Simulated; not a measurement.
# La3Mg3Tl3, r2SCANh: a self-consistent calculation at fixed positions

Program: an electronic-structure code (development build), plane waves with its own PAW datasets. The cell matches entry 7222792 of the Crystallography Open Database, at 0.971 times its volume per atom.

## Input

Lengths are in Å, energies in eV and positions fractional. Keys for the starting density, mixing and convergence are left out.

```yaml
crystal:
  lattice:
    - [7.737487, 0.0, 0.0]
    - [-3.868744, 6.700864, 0.0]
    - [0.0, 0.0, 4.732217]
  atoms:
    - { symbol: La, position: [0.42374, 0.0, 0.0] }
    - { symbol: La, position: [0.57626, 0.57626, 0.0] }
    - { symbol: La, position: [0.0, 0.42374, 0.0] }
    - { symbol: Mg, position: [0.7552, 0.0, 0.5] }
    - { symbol: Mg, position: [0.2448, 0.2448, 0.5] }
    - { symbol: Mg, position: [0.0, 0.7552, 0.5] }
    - { symbol: Tl, position: [0.0, 0.0, 0.0] }
    - { symbol: Tl, position: [0.6667, 0.3333, 0.5] }
    - { symbol: Tl, position: [0.3333, 0.6667, 0.5] }
kpoints:
  mp_grid: { grid: [2, 2, 2], shift: [0, 0, 0] }
magnetization:
  spin_polarized: false
scf:
  occupations: { method: cold, width: 0.0114 }
hamiltonian:
  pseudopotentials: { kind: paw }
  xc: r2scanh
basis:
  ecutwfc: 500
```

## Result

The hybrid ran on the mesh above. Its free energy and density were then corrected to a 3×3×4 mesh, by adding the change that an r2SCAN run showed between the two meshes.

- Free energy: -58949.8503 eV per cell, -6549.9834 eV per atom (its zero depends on the PAW datasets)
- Valence electrons: 102
- k-points at the start of the run: 6
- Spin: not polarised

Electrons near each atom are the smooth valence density's integral over a sphere (radii in Å: La 1.40, Mg 1.40, Tl 1.40). The spheres may overlap, only waves up to 11 Å⁻¹ are summed, and the values aren't ionic charges.

| Atom | Electrons |
|---|---|
| La 1 | 8.16 |
| La 2 | 8.16 |
| La 3 | 8.16 |
| Mg 4 | 8.90 |
| Mg 5 | 8.90 |
| Mg 6 | 8.90 |
| Tl 7 | 11.49 |
| Tl 8 | 11.55 |
| Tl 9 | 11.55 |

Long-wave Fourier components of the smooth valence density, as its integral over the cell times exp(-iG·r), in electrons:

| h k l | d, Å | Re | Im |
|---|---|---|---|
| 0 1 0 | 6.701 | 2.91 | 0.00 |
| 1 0 0 | 6.701 | 2.91 | 0.00 |
| 1 -1 0 | 6.701 | 2.90 | 0.00 |
| 0 0 1 | 4.732 | -14.4 | 0.00 |
| 1 1 0 | 3.869 | 12.4 | 5.36 |
| 1 -2 0 | 3.869 | 12.4 | 5.36 |
| 2 -1 0 | 3.869 | 12.4 | -5.36 |
| 0 1 1 | 3.865 | 4.83 | 0.00 |
| 0 1 -1 | 3.865 | 4.83 | 0.00 |
| 1 0 1 | 3.865 | 4.83 | 0.00 |
| 1 0 -1 | 3.865 | 4.83 | 0.00 |
| 1 -1 1 | 3.865 | 4.84 | 0.00 |
| 1 -1 -1 | 3.865 | 4.84 | 0.00 |
| 0 2 0 | 3.350 | 2.54 | 0.00 |

This state isn't known to be the ground state.
